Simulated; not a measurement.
# Ir2Bi2, a composed functional: a self-consistent calculation at fixed positions

Program: an electronic-structure code (development build), plane waves with its own PAW datasets. The cell is a known structure type with other elements put in, then strained and with its atoms displaced. It was generated, and needn't be a real material.

## Input

Lengths are in Å, energies in eV and positions fractional. Keys for the starting density, mixing and convergence are left out.

```yaml
crystal:
  lattice:
    - [4.13715, 0.053009, -0.028609]
    - [-2.022668, 3.582483, -0.045849]
    - [-0.039573, -0.096079, 5.933943]
  atoms:
    - { symbol: Ir, position: [0.980036, 0.013792, 0.993384] }
    - { symbol: Ir, position: [0.960843, 0.996234, 0.510165] }
    - { symbol: Bi, position: [0.347508, 0.679302, 0.242231] }
    - { symbol: Bi, position: [0.693352, 0.363941, 0.760092] }
kpoints:
  mp_grid: { grid: [5, 5, 3], shift: [0.5, 0.0, 0.5] }
magnetization:
  spin_polarized: false
scf:
  occupations: { method: fermi_dirac }
  lower_state_search: "off"
hamiltonian:
  pseudopotentials: { kind: paw }
  xc: { exchange: r2scan, correlation: pbesol }
basis:
  ecutwfc: 500
```

## Result

- Free energy: -48774.6903 eV per cell, -12193.6726 eV per atom (its zero depends on the PAW datasets)
- Energy extrapolated to zero smearing: -48774.6533 eV per cell
- Valence electrons: 64
- k-points at the start of the run: 38
- Spin: not polarised

Electrons near each atom are the smooth valence density's integral over a sphere (radii in Å: Ir 1.40, Bi 1.40). The spheres may overlap, only waves up to 11 Å⁻¹ are summed, and the values aren't ionic charges.

| Atom | Electrons |
|---|---|
| Ir 1 | 16.09 |
| Ir 2 | 16.00 |
| Bi 3 | 12.90 |
| Bi 4 | 12.97 |

Long-wave Fourier components of the smooth valence density, as its integral over the cell times exp(-iG·r), in electrons:

| h k l | d, Å | Re | Im |
|---|---|---|---|
| 0 0 1 | 5.931 | 1.39 | 1.55 |
| 1 0 0 | 3.628 | 14.3 | 5.49 |
| 0 1 0 | 3.607 | 13.2 | 0.67 |
| 1 -1 0 | 3.550 | 13.6 | 4.94 |
| 1 0 -1 | 3.134 | 14.5 | -4.02 |
| 0 1 -1 | 3.127 | -14.1 | -0.45 |
| 1 0 1 | 3.057 | -14.4 | 1.80 |
| 1 -1 1 | 3.052 | 13.4 | 0.97 |
| 1 -1 -1 | 3.039 | -14.1 | -1.38 |
| 0 1 1 | 3.038 | 12.7 | -1.87 |
| 0 0 2 | 2.966 | 4.39 | -0.22 |
| 0 1 -2 | 2.328 | 19.6 | -0.75 |
| 1 0 -2 | 2.328 | 20.6 | 2.34 |
| 1 -1 2 | 2.281 | 20.3 | 2.74 |

This state isn't known to be the ground state.
